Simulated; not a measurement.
# F6FeSn, PBE +U: a self-consistent calculation at fixed positions

Program: an electronic-structure code (development build), plane waves with its own PAW datasets. The cell is strained, with displaced atoms. It was generated, and needn't be a real material.

## Input

Lengths are in Å, energies in eV and positions fractional. Keys for the starting density, mixing and convergence are left out.

```yaml
crystal:
  lattice:
    - [5.286774, -0.001576, 0.011115]
    - [-2.644752, 4.548548, -0.015675]
    - [-2.633955, 1.506316, 4.73231]
  atoms:
    - { symbol: F, position: [0.461802, 0.996585, 0.27032] }
    - { symbol: F, position: [0.002074, 0.118648, 0.289377] }
    - { symbol: F, position: [0.83253, 0.629809, 0.204899] }
    - { symbol: F, position: [0.616958, 0.071069, 0.768392] }
    - { symbol: F, position: [0.012051, 0.755648, 0.788063] }
    - { symbol: F, position: [0.214404, 0.379521, 0.805073] }
    - { symbol: Fe, position: [0.485104, 0.510118, 0.477039] }
    - { symbol: Sn, position: [0.988129, 0.005995, 0.003146] }
kpoints:
  mp_grid: { grid: [4, 4, 4], shift: [0.5, 0.5, 0.0] }
magnetization:
  spin_polarized: true
scf:
  occupations: { method: fermi_dirac, width: 0.0105 }
hamiltonian:
  pseudopotentials: { kind: paw }
  xc: pbe
  hubbard:
    projectors: all-electron-ortho-atomic
    sites:
      - { species: Fe, l: d, u_eff: 2.55 }
      - { species: F, l: p, u_eff: 0.0 }
    v: [{ species: [Fe, F], l: [d, p], v: 1.34, r_cut: 2.772 }]
basis:
  ecutwfc: 420
```

## Result

- Free energy: -15352.4475 eV per cell, -1919.0559 eV per atom (its zero depends on the PAW datasets)
- Energy extrapolated to zero smearing: -15352.4475 eV per cell
- Valence electrons: 72
- k-points at the start of the run: 32
- Spin: collinear
- Total spin moment of the cell: about 4.0 μB

Electrons near each atom are the smooth valence density's integral over a sphere (radii in Å: F 0.96, Fe 1.40, Sn 1.40). The spheres may overlap, only waves up to 11 Å⁻¹ are summed, and the values aren't ionic charges. The spin moments are the program's own, from other spheres that don't overlap.

| Atom | Electrons | Spin moment, μB |
|---|---|---|
| F 1 | 6.64 | 0.05 |
| F 2 | 6.73 | 0.02 |
| F 3 | 6.84 | 0.01 |
| F 4 | 6.75 | 0.02 |
| F 5 | 6.63 | 0.03 |
| F 6 | 6.76 | 0.01 |
| Fe 7 | 14.40 | 3.58 |
| Sn 8 | 13.56 | 0.00 |

Long-wave Fourier components of the smooth valence density, as its integral over the cell times exp(-iG·r), in electrons:

| h k l | d, Å | Re | Im |
|---|---|---|---|
| 0 0 1 | 4.741 | 1.20 | -2.21 |
| 1 0 0 | 4.352 | 3.53 | 1.03 |
| 1 -1 -1 | 4.345 | 1.27 | 2.57 |
| 0 1 0 | 4.337 | 5.10 | 0.19 |
| 1 -1 0 | 3.856 | 19.0 | 0.76 |
| 1 0 -1 | 3.842 | 17.8 | 0.53 |
| 0 1 1 | 3.824 | 18.9 | -2.51 |
| 1 0 1 | 2.808 | 24.2 | 2.79 |
| 0 1 -1 | 2.807 | 14.0 | 3.51 |
| 1 -1 -2 | 2.799 | 26.3 | 1.51 |
| 2 -1 -1 | 2.643 | 4.09 | 5.35 |
| 1 -2 -1 | 2.631 | 5.25 | 6.65 |
| 1 1 0 | 2.629 | 5.92 | 7.08 |
| 1 -1 1 | 2.422 | -5.37 | -6.49 |

This state isn't known to be the ground state.
